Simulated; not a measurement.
# Co2MoB4, PBE: a self-consistent calculation at fixed positions

Program: an electronic-structure code (development build), plane waves with its own PAW datasets. The cell is disordered. It was generated, and needn't be a real material.

## Input

Lengths are in Å, energies in eV and positions fractional. Keys for the starting density, mixing and convergence are left out.

```yaml
crystal:
  lattice:
    - [2.749361, -0.258703, 0.222123]
    - [0.029218, 5.207182, -0.242016]
    - [0.683766, 0.258153, 4.213886]
  atoms:
    - { symbol: Co, position: [0.031792, 0.212848, 0.647236] }
    - { symbol: Co, position: [0.740363, 0.345433, 0.224917] }
    - { symbol: Mo, position: [0.25499, 0.771133, 0.373529] }
    - { symbol: B, position: [0.930863, 0.666514, 0.908289] }
    - { symbol: B, position: [0.906677, 0.995168, 0.066671] }
    - { symbol: B, position: [0.571944, 0.888115, 0.777222] }
    - { symbol: B, position: [0.403341, 0.459961, 0.885388] }
kpoints:
  mp_grid: { grid: [7, 4, 4], shift: [0.0, 0.5, 0.5] }
magnetization:
  spin_polarized: false
scf:
  occupations: { method: fermi_dirac }
  lower_state_search: "off"
hamiltonian:
  pseudopotentials: { kind: paw }
  xc: pbe
basis:
  ecutwfc: 420
```

## Result

- Free energy: -15830.4528 eV per cell, -2261.4933 eV per atom (its zero depends on the PAW datasets)
- Energy extrapolated to zero smearing: -15830.3622 eV per cell
- Valence electrons: 60
- k-points at the start of the run: 56
- Spin: not polarised

Electrons near each atom are the smooth valence density's integral over a sphere (radii in Å: Co 1.39, Mo 1.40, B 1.15). The spheres may overlap, only waves up to 11 Å⁻¹ are summed, and the values aren't ionic charges.

| Atom | Electrons |
|---|---|
| Co 1 | 17.42 |
| Co 2 | 17.51 |
| Mo 3 | 13.19 |
| B 4 | 3.61 |
| B 5 | 3.37 |
| B 6 | 3.38 |
| B 7 | 3.24 |

Long-wave Fourier components of the smooth valence density, as its integral over the cell times exp(-iG·r), in electrons:

| h k l | d, Å | Re | Im |
|---|---|---|---|
| 0 1 0 | 5.187 | -2.87 | -13.3 |
| 0 0 1 | 4.157 | -8.12 | -6.38 |
| 0 1 1 | 3.306 | 0.06 | 9.24 |
| 0 1 -1 | 3.186 | -7.80 | -6.81 |
| 1 0 0 | 2.682 | 10.8 | 3.74 |
| 0 2 0 | 2.594 | -19.2 | 8.02 |
| 1 0 1 | 2.541 | 2.61 | 16.7 |
| 1 -1 0 | 2.483 | -9.01 | 3.48 |
| 1 -1 1 | 2.348 | -14.2 | 9.44 |
| 1 1 0 | 2.293 | 14.6 | -15.6 |
| 0 2 1 | 2.239 | 23.3 | 3.14 |
| 1 1 1 | 2.222 | 0.01 | -6.02 |
| 0 2 -1 | 2.164 | -4.51 | 3.44 |
| 0 0 2 | 2.079 | -12.0 | -7.13 |

This state isn't known to be the ground state.
